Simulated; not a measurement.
# ReO3Zr, r2SCAN +U with spin-orbit coupling: a self-consistent calculation at fixed positions

Program: an electronic-structure code (development build), plane waves with its own PAW datasets. The cell is a known structure type with other elements put in, at an estimated volume. It was generated, and needn't be a real material.

## Input

Lengths are in Å, energies in eV and positions fractional. Keys for the starting density, mixing and convergence are left out.

```yaml
crystal:
  lattice:
    - [2.712451, 2.715674, 0.0]
    - [2.712451, -2.715674, 0.0]
    - [0.0, 0.0, -3.807562]
  atoms:
    - { symbol: Re, position: [0.0, 0.0, 0.0], spin: 2, spin_axis: [0.0, 0.0, -1.0] }
    - { symbol: O, position: [0.482, 0.038, 0.5] }
    - { symbol: O, position: [0.962, 0.518, 0.5] }
    - { symbol: O, position: [0.48, 0.52, 0.0] }
    - { symbol: Zr, position: [0.469, 0.531, 0.5] }
kpoints:
  mp_grid: { grid: [5, 5, 5], shift: [0.0, 0.0, 0.5] }
magnetization:
  noncollinear: true
  spin_orbit: true
scf:
  occupations: { method: fermi_dirac, width: 0.0519 }
hamiltonian:
  pseudopotentials: { kind: paw_fr }
  xc: r2scan
  hubbard:
    projectors: all-electron-ortho-atomic
    sites: [{ species: Re, l: d, u: 4.59, j: 0.61 }]
basis:
  ecutwfc: 500
```

## Result

- Free energy: -16747.8780 eV per cell, -3349.5756 eV per atom (its zero depends on the PAW datasets)
- Energy extrapolated to zero smearing: -16747.8776 eV per cell
- Valence electrons: 45
- k-points at the start of the run: 45
- Spin: spinor wavefunctions
- Total spin moment of the cell: about (0.0, 0.0, -4.9) μB

Electrons near each atom are the smooth valence density's integral over a sphere (radii in Å: Re 1.40, O 0.95, Zr 1.40). The spheres may overlap, only waves up to 11 Å⁻¹ are summed, and the values aren't ionic charges. The spin moments are the program's own, under a smooth weight round each atom that overlaps its neighbours', so an atom can show some of a neighbour's spin and they needn't add up to the total.

| Atom | Electrons | Spin moment (x, y, z), μB |
|---|---|---|
| Re 1 | 12.95 | 0.00, 0.00, -3.25 |
| O 2 | 5.93 | 0.00, 0.00, -0.19 |
| O 3 | 5.93 | 0.00, 0.00, -0.19 |
| O 4 | 5.95 | 0.00, 0.00, -0.19 |
| Zr 5 | 11.86 | 0.00, 0.00, -0.03 |

Eigenvalues of the Hubbard occupation matrices (spin and orbital together):

- Re 1 5d: 0.05 0.05 0.07 0.07 0.08 0.98 0.99 0.99 1.00 1.00

Long-wave Fourier components of the smooth valence density, as its integral over the cell times exp(-iG·r), in electrons:

| h k l | d, Å | Re | Im |
|---|---|---|---|
| 1 0 0 | 3.838 | -2.53 | -1.47 |
| 0 1 0 | 3.838 | -2.53 | 1.47 |
| 0 0 1 | 3.808 | -2.59 | 0.00 |
| 1 -1 0 | 2.716 | 8.40 | 0.12 |
| 1 1 0 | 2.712 | 8.47 | 0.00 |
| 1 0 1 | 2.703 | 8.38 | -0.04 |
| 1 0 -1 | 2.703 | 8.38 | -0.04 |
| 0 1 1 | 2.703 | 8.38 | 0.04 |
| 0 1 -1 | 2.703 | 8.38 | 0.04 |
| 1 -1 1 | 2.211 | 12.0 | 1.81 |
| 1 -1 -1 | 2.211 | 12.0 | 1.81 |
| 1 1 1 | 2.209 | 12.2 | 0.00 |
| 1 1 -1 | 2.209 | 12.2 | 0.00 |
| 2 0 0 | 1.919 | 15.4 | 3.87 |

This state isn't known to be the ground state.
